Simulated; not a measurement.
# K2Fe4S6, a composed functional: a self-consistent calculation at fixed positions

Program: an electronic-structure code (development build), plane waves with its own PAW datasets. The cell is a slab in vacuum. It was generated, and needn't be a real material.

## Input

Lengths are in Å, energies in eV and positions fractional. Keys for the starting density, mixing and convergence are left out.

```yaml
crystal:
  lattice:
    - [7.03096, 0.0, 0.0]
    - [-1.338839, -6.770772, 0.0]
    - [0.0, 0.0, 21.22508967]
  atoms:
    - { symbol: K, position: [0.322064, 0.682904, 0.46751684] }
    - { symbol: K, position: [0.632747, 0.330125, 0.59822093] }
    - { symbol: Fe, position: [0.817406, 0.867617, 0.53133103] }
    - { symbol: Fe, position: [0.147386, 0.154553, 0.40046945] }
    - { symbol: Fe, position: [0.115261, 0.167506, 0.53081055] }
    - { symbol: Fe, position: [0.85053, 0.850385, 0.40563297] }
    - { symbol: S, position: [0.855307, 0.119413, 0.46381454] }
    - { symbol: S, position: [0.067871, 0.892252, 0.59462306] }
    - { symbol: S, position: [0.805467, 0.61685, 0.46397793] }
    - { symbol: S, position: [0.134637, 0.410165, 0.59953055] }
    - { symbol: S, position: [0.562745, 0.848889, 0.59552506] }
    - { symbol: S, position: [0.393187, 0.176623, 0.46337491] }
kpoints:
  mp_grid: { grid: [3, 3, 1], shift: [0.0, 0.0, 0.0] }
magnetization:
  spin_polarized: false
scf:
  occupations: { method: fermi_dirac }
  lower_state_search: "off"
hamiltonian:
  pseudopotentials: { kind: paw }
  xc: { exchange: r2scan, correlation: pbe }
efield:
  axis: 3
  dipole_correction: true
basis:
  ecutwfc: 500
```

## Result

- Free energy: -26458.0058 eV per cell, -2204.8338 eV per atom (its zero depends on the PAW datasets)
- Energy extrapolated to zero smearing: -26457.7425 eV per cell
- Valence electrons: 118
- k-points at the start of the run: 5
- Spin: not polarised

Electrons near each atom are the smooth valence density's integral over a sphere (radii in Å: K 1.40, Fe 1.40, S 1.32). The spheres may overlap, only waves up to 11 Å⁻¹ are summed, and the values aren't ionic charges.

| Atom | Electrons |
|---|---|
| K 1 | 7.81 |
| K 2 | 7.79 |
| Fe 3 | 16.03 |
| Fe 4 | 15.41 |
| Fe 5 | 15.75 |
| Fe 6 | 15.82 |
| S 7 | 5.50 |
| S 8 | 5.22 |
| S 9 | 5.53 |
| S 10 | 5.16 |
| S 11 | 5.17 |
| S 12 | 5.32 |

Long-wave Fourier components of the smooth valence density, as its integral over the cell times exp(-iG·r), in electrons:

| h k l | d, Å | Re | Im |
|---|---|---|---|
| 0 0 1 | 21.225 | -105 | -2.47 |
| 0 0 2 | 10.613 | 71.1 | 4.16 |
| 0 0 3 | 7.075 | -29.9 | -4.07 |
| 1 0 0 | 6.897 | 30.5 | 4.16 |
| 0 1 0 | 6.771 | 32.4 | -1.78 |
| 1 0 1 | 6.560 | -29.1 | -11.2 |
| 1 0 -1 | 6.560 | -25.1 | 3.26 |
| 0 1 1 | 6.450 | -27.6 | -5.87 |
| 0 1 -1 | 6.450 | -30.5 | 8.00 |
| 1 0 2 | 5.783 | 21.8 | 13.8 |
| 1 0 -2 | 5.783 | 15.1 | -7.15 |
| 0 1 2 | 5.708 | 17.5 | 10.7 |
| 0 1 -2 | 5.708 | 23.1 | -9.30 |
| 1 -1 0 | 5.382 | 50.9 | 9.12 |

This state isn't known to be the ground state.
